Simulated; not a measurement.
# Cs2YCl6Na, a composed functional: a self-consistent calculation at fixed positions

Program: an electronic-structure code (development build), plane waves with its own PAW datasets. The cell is strained, with displaced atoms. It was generated, and needn't be a real material.

## Input

Lengths are in Å, energies in eV and positions fractional. Keys for the starting density, mixing and convergence are left out.

```yaml
crystal:
  lattice:
    - [-0.001169, 5.266824, 5.492108]
    - [5.167236, -0.026367, 5.517306]
    - [5.146286, 5.271072, -0.005417]
  atoms:
    - { symbol: Cs, position: [0.307811, 0.256426, 0.237071] }
    - { symbol: Cs, position: [0.70392, 0.758532, 0.75868] }
    - { symbol: "Y", position: [0.989356, 0.024778, 0.013606] }
    - { symbol: Cl, position: [0.7926, 0.194016, 0.285504] }
    - { symbol: Cl, position: [0.267573, 0.748367, 0.233781] }
    - { symbol: Cl, position: [0.260464, 0.746609, 0.756899] }
    - { symbol: Cl, position: [0.761573, 0.266198, 0.769994] }
    - { symbol: Cl, position: [0.233112, 0.254724, 0.747869] }
    - { symbol: Cl, position: [0.757422, 0.730984, 0.25645] }
    - { symbol: Na, position: [0.505247, 0.500623, 0.454711] }
kpoints:
  mp_grid: { grid: [2, 2, 2], shift: [0, 0, 0] }
magnetization:
  spin_polarized: false
scf:
  occupations: { method: fermi_dirac, width: 0.0139 }
hamiltonian:
  pseudopotentials: { kind: paw }
  xc:
    exchange: pbe
    correlation: pbe
    exx: [{ coeff: 0.282, omega: 0.795 }, { coeff: 0.065 }]
basis:
  ecutwfc: 420
```

## Result

The hybrid ran on the mesh above. Its free energy and density were then corrected to a 3×3×3 mesh, by adding the change that a PBE run showed between the two meshes.

- Free energy: -23190.7483 eV per cell, -2319.0748 eV per atom (its zero depends on the PAW datasets)
- Valence electrons: 80
- k-points at the start of the run: 8
- Spin: not polarised

Electrons near each atom are the smooth valence density's integral over a sphere (radii in Å: Cs 1.40, Y 1.40, Cl 1.28, Na 1.40). The spheres may overlap, only waves up to 11 Å⁻¹ are summed, and the values aren't ionic charges.

| Atom | Electrons |
|---|---|
| Cs 1 | 6.68 |
| Cs 2 | 6.69 |
| Y 3 | 8.95 |
| Cl 4 | 6.37 |
| Cl 5 | 6.30 |
| Cl 6 | 6.25 |
| Cl 7 | 6.29 |
| Cl 8 | 6.26 |
| Cl 9 | 6.23 |
| Na 10 | 8.38 |

Long-wave Fourier components of the smooth valence density, as its integral over the cell times exp(-iG·r), in electrons:

| h k l | d, Å | Re | Im |
|---|---|---|---|
| 0 1 0 | 6.159 | 0.94 | -0.76 |
| 0 0 1 | 6.126 | 1.76 | -2.78 |
| 1 0 0 | 6.121 | -1.77 | 0.75 |
| 1 1 1 | 6.119 | 5.85 | -3.79 |
| 1 1 0 | 5.507 | 15.9 | -2.30 |
| 1 0 1 | 5.282 | 14.8 | 0.16 |
| 0 1 1 | 5.157 | 14.6 | -0.25 |
| 0 1 -1 | 3.823 | 12.2 | -0.52 |
| 2 1 1 | 3.801 | 11.5 | -1.13 |
| 1 2 1 | 3.771 | 12.0 | -4.83 |
| 1 0 -1 | 3.757 | 11.8 | -2.49 |
| 1 -1 0 | 3.698 | 13.0 | 4.64 |
| 1 1 2 | 3.682 | 12.2 | 5.55 |
| 1 2 0 | 3.297 | 2.56 | -0.86 |

This state isn't known to be the ground state.
